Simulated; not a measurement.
# Cs2Cr2Br6, r2SCAN: a self-consistent calculation at fixed positions

Program: an electronic-structure code (development build), plane waves with its own PAW datasets. The cell is a known structure type with other elements put in, at an estimated volume. It was generated, and needn't be a real material.

## Input

Lengths are in Å, energies in eV and positions fractional. Keys for the starting density, mixing and convergence are left out.

```yaml
crystal:
  lattice:
    - [3.740998, 6.479599, 0.0]
    - [-3.740998, 6.479599, 0.0]
    - [0.0, 0.0, 6.417854]
  atoms:
    - { symbol: Cs, position: [0.3333, 0.3334, 0.75] }
    - { symbol: Cs, position: [0.6666, 0.6667, 0.25] }
    - { symbol: Cr, position: [0.0, 0.0, 0.0014] }
    - { symbol: Cr, position: [0.0, 0.0, 0.5014] }
    - { symbol: Br, position: [0.1572, 0.6856, 0.2772] }
    - { symbol: Br, position: [0.3144, 0.8428, 0.7772] }
    - { symbol: Br, position: [0.1572, 0.1572, 0.2772] }
    - { symbol: Br, position: [0.8428, 0.3144, 0.7772] }
    - { symbol: Br, position: [0.6856, 0.1572, 0.2772] }
    - { symbol: Br, position: [0.8428, 0.8428, 0.7772] }
kpoints:
  mp_grid: { grid: [3, 3, 3], shift: [0.0, 0.0, 0.5] }
magnetization:
  spin_polarized: false
scf:
  occupations: { method: fermi_dirac }
  lower_state_search: "off"
hamiltonian:
  pseudopotentials: { kind: paw }
  xc: r2scan
basis:
  ecutwfc: 500
```

## Result

- Free energy: -34904.1426 eV per cell, -3490.4143 eV per atom (its zero depends on the PAW datasets)
- Energy extrapolated to zero smearing: -34903.8976 eV per cell
- Valence electrons: 88
- k-points at the start of the run: 10
- Spin: not polarised

Electrons near each atom are the smooth valence density's integral over a sphere (radii in Å: Cs 1.40, Cr 1.40, Br 1.40). The spheres may overlap, only waves up to 11 Å⁻¹ are summed, and the values aren't ionic charges.

| Atom | Electrons |
|---|---|
| Cs 1 | 6.68 |
| Cs 2 | 6.68 |
| Cr 3 | 13.13 |
| Cr 4 | 13.13 |
| Br 5 | 6.16 |
| Br 6 | 6.16 |
| Br 7 | 6.16 |
| Br 8 | 6.16 |
| Br 9 | 6.16 |
| Br 10 | 6.16 |

Long-wave Fourier components of the smooth valence density, as the integral over the cell of the density times exp(-iG·r), in electrons:

| h k l | d, Å | Re | Im |
|---|---|---|---|
| 1 1 0 | 6.480 | 26.6 | 0.00 |
| 0 1 0 | 6.480 | 26.6 | 0.00 |
| 1 0 0 | 6.480 | 26.6 | 0.00 |
| 1 1 1 | 4.560 | -2.11 | -1.25 |
| 1 1 -1 | 4.560 | 2.11 | -1.25 |
| 0 1 1 | 4.560 | 2.11 | 1.25 |
| 0 1 -1 | 4.560 | -2.11 | 1.25 |
| 1 0 1 | 4.560 | 2.11 | 1.25 |
| 1 0 -1 | 4.560 | -2.11 | 1.25 |
| 1 2 0 | 3.741 | 21.8 | 0.00 |
| 2 1 0 | 3.741 | 21.8 | 0.00 |
| 1 -1 0 | 3.741 | 21.8 | 0.01 |
| 2 2 0 | 3.240 | 6.45 | 0.00 |
| 0 2 0 | 3.240 | 6.45 | 0.00 |

This state isn't known to be the ground state. Spin polarisation was switched off, and a magnetic state may lie much lower.
